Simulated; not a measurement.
# Al8N9, PBE: a self-consistent calculation at fixed positions

Program: an electronic-structure code (development build), plane waves with its own PAW datasets. The cell is a slab in vacuum. It was generated, and needn't be a real material.

## Input

Lengths are in Å, energies in eV and positions fractional. Keys for the starting density, mixing and convergence are left out.

```yaml
crystal:
  lattice:
    - [9.45134674, 0.0, 0.0]
    - [-4.72567337, 8.18510637, 0.0]
    - [0.0, 0.0, 12.0]
  atoms:
    - { symbol: Al, position: [0.0, 0.333333333, 0.5], spin: 0.6 }
    - { symbol: Al, position: [0.0, 0.666666667, 0.5], spin: 0.6 }
    - { symbol: Al, position: [0.333333333, 0.0, 0.5], spin: 0.6 }
    - { symbol: Al, position: [0.333333333, 0.333333333, 0.5], spin: 0.6 }
    - { symbol: Al, position: [0.333333333, 0.666666667, 0.5], spin: 0.6 }
    - { symbol: Al, position: [0.666666667, 0.0, 0.5], spin: 0.6 }
    - { symbol: Al, position: [0.666666667, 0.333333333, 0.5], spin: 0.6 }
    - { symbol: Al, position: [0.666666667, 0.666666667, 0.5], spin: 0.6 }
    - { symbol: "N", position: [0.118927324, 0.237854648, 0.5], spin: -0.56 }
    - { symbol: "N", position: [0.111111111, 0.555555556, 0.5], spin: 0.6 }
    - { symbol: "N", position: [0.118927324, 0.881072676, 0.5], spin: -0.56 }
    - { symbol: "N", position: [0.444444444, 0.222222222, 0.5], spin: 0.6 }
    - { symbol: "N", position: [0.444444444, 0.555555556, 0.5], spin: 0.6 }
    - { symbol: "N", position: [0.444444444, 0.888888889, 0.5], spin: 0.6 }
    - { symbol: "N", position: [0.777777778, 0.222222222, 0.5], spin: 0.6 }
    - { symbol: "N", position: [0.777777778, 0.555555556, 0.5], spin: 0.6 }
    - { symbol: "N", position: [0.762145352, 0.881072676, 0.5], spin: -0.56 }
kpoints:
  mp_grid: { grid: [3, 3, 1], shift: [0.0, 0.0, 0.0] }
magnetization:
  spin_polarized: true
scf:
  occupations: { method: gaussian, width: 0.0229 }
  lower_state_search: "off"
hamiltonian:
  pseudopotentials: { kind: paw }
  xc: pbe
basis:
  ecutwfc: 420
```

## Result

- Free energy: -7761.6630 eV per cell, -456.5684 eV per atom (its zero depends on the PAW datasets)
- Valence electrons: 69
- Spin: collinear
- Total spin moment of the cell: about -3.0 μB

Electrons near each atom are the smooth valence density's integral over a sphere (radii in Å: Al 1.40, N 1.02). The spheres may overlap, only waves up to 11 Å⁻¹ are summed, and the values aren't ionic charges. The spin moments are the program's own, from other spheres that don't overlap.

| Atom | Electrons | Spin moment, μB |
|---|---|---|
| Al 1 | 3.41 | 0.00 |
| Al 2 | 3.41 | 0.00 |
| Al 3 | 3.41 | 0.00 |
| Al 4 | 3.41 | 0.00 |
| Al 5 | 3.27 | 0.00 |
| Al 6 | 3.41 | 0.00 |
| Al 7 | 3.28 | 0.00 |
| Al 8 | 3.41 | 0.00 |
| N 9 | 4.81 | -0.55 |
| N 10 | 5.07 | -0.08 |
| N 11 | 4.81 | -0.55 |
| N 12 | 5.08 | -0.02 |
| N 13 | 5.07 | -0.08 |
| N 14 | 5.07 | -0.08 |
| N 15 | 5.08 | -0.02 |
| N 16 | 5.08 | -0.02 |
| N 17 | 4.81 | -0.55 |

Long-wave Fourier components of the smooth valence density, as its integral over the cell times exp(-iG·r), in electrons:

| h k l | d, Å | Re | Im |
|---|---|---|---|
| 0 0 1 | 12.000 | -65.8 | 0.00 |
| 1 0 0 | 8.185 | -2.99 | -0.28 |
| 1 -1 0 | 8.185 | -2.99 | 0.28 |
| 0 1 0 | 8.185 | -2.99 | 0.28 |
| 0 1 1 | 6.762 | 2.81 | -0.27 |
| 0 1 -1 | 6.762 | 2.81 | -0.27 |
| 1 0 1 | 6.762 | 2.81 | 0.27 |
| 1 0 -1 | 6.762 | 2.81 | 0.27 |
| 1 -1 1 | 6.762 | 2.81 | -0.27 |
| 1 -1 -1 | 6.762 | 2.81 | -0.27 |
| 0 0 2 | 6.000 | 57.5 | 0.00 |
| 0 1 2 | 4.839 | -2.35 | 0.24 |
| 0 1 -2 | 4.839 | -2.35 | 0.24 |
| 1 0 2 | 4.839 | -2.35 | -0.24 |

This state isn't known to be the ground state.
